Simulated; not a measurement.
# I2Zn2O8H2, PBE: a self-consistent calculation at fixed positions

Program: an electronic-structure code (development build), plane waves with its own PAW datasets. The cell matches entry 7019641 of the Crystallography Open Database, at 1.042 times its volume per atom.

## Input

Lengths are in Å, energies in eV and positions fractional. Keys for the starting density, mixing and convergence are left out.

```yaml
crystal:
  lattice:
    - [4.74177, 0.0, 0.0]
    - [2.370885, -5.697789, 0.0]
    - [0.002129, 0.0, -6.418885]
  atoms:
    - { symbol: I, position: [0.77094, 0.38992, 0.6449] }
    - { symbol: I, position: [0.16086, 0.61008, 0.1449] }
    - { symbol: Zn, position: [0.4641, 0.0024, 0.8962] }
    - { symbol: Zn, position: [0.4665, 0.9976, 0.3962] }
    - { symbol: O, position: [0.7014, 0.1132, 0.6455] }
    - { symbol: O, position: [0.8146, 0.8868, 0.1455] }
    - { symbol: O, position: [0.0416, 0.3128, 0.4301] }
    - { symbol: O, position: [0.3544, 0.6872, 0.9301] }
    - { symbol: O, position: [0.5753, 0.3174, 0.4285] }
    - { symbol: O, position: [0.8927, 0.6826, 0.9285] }
    - { symbol: O, position: [0.2081, 0.1758, 0.1468] }
    - { symbol: O, position: [0.3839, 0.8242, 0.6468] }
    - { symbol: H, position: [0.035, 0.33, 0.14] }
    - { symbol: H, position: [0.365, 0.67, 0.64] }
kpoints:
  mp_grid: { grid: [4, 3, 3], shift: [0.0, 0.0, 0.5] }
magnetization:
  spin_polarized: false
scf:
  occupations: { method: fermi_dirac }
  lower_state_search: "off"
hamiltonian:
  pseudopotentials: { kind: paw }
  xc: pbe
basis:
  ecutwfc: 420
```

## Result

- Free energy: -26212.0605 eV per cell, -1872.2900 eV per atom (its zero depends on the PAW datasets)
- Energy extrapolated to zero smearing: -26211.9821 eV per cell
- Valence electrons: 108
- k-points at the start of the run: 19
- Spin: not polarised

Electrons near each atom are the smooth valence density's integral over a sphere (radii in Å: I 1.40, Zn 1.40, O 0.95, H 0.66). The spheres may overlap, only waves up to 11 Å⁻¹ are summed, and the values aren't ionic charges.

| Atom | Electrons |
|---|---|
| I 1 | 16.06 |
| I 2 | 16.06 |
| Zn 3 | 11.26 |
| Zn 4 | 11.26 |
| O 5 | 5.71 |
| O 6 | 5.71 |
| O 7 | 5.75 |
| O 8 | 5.75 |
| O 9 | 5.74 |
| O 10 | 5.74 |
| O 11 | 5.80 |
| O 12 | 5.80 |
| H 13 | 1.03 |
| H 14 | 1.03 |

Long-wave Fourier components of the smooth valence density, as its integral over the cell times exp(-iG·r), in electrons:

| h k l | d, Å | Re | Im |
|---|---|---|---|
| 0 1 0 | 5.698 | 3.20 | 0.00 |
| 1 0 0 | 4.378 | -11.2 | -1.72 |
| 1 1 0 | 4.378 | -11.2 | -1.72 |
| 0 1 1 | 4.261 | 1.36 | 24.6 |
| 0 1 -1 | 4.261 | -1.36 | 24.6 |
| 1 0 1 | 3.617 | -7.80 | -25.9 |
| 1 1 1 | 3.617 | 7.80 | 25.9 |
| 1 0 -1 | 3.616 | 25.6 | -4.54 |
| 1 1 -1 | 3.616 | -25.6 | 4.54 |
| 0 0 2 | 3.209 | 5.95 | -8.03 |
| 1 2 0 | 2.965 | -34.3 | -1.64 |
| 1 -1 0 | 2.965 | -34.3 | -1.64 |
| 0 2 0 | 2.849 | 3.85 | 0.00 |
| 0 1 2 | 2.796 | 0.96 | 14.7 |

This state isn't known to be the ground state.
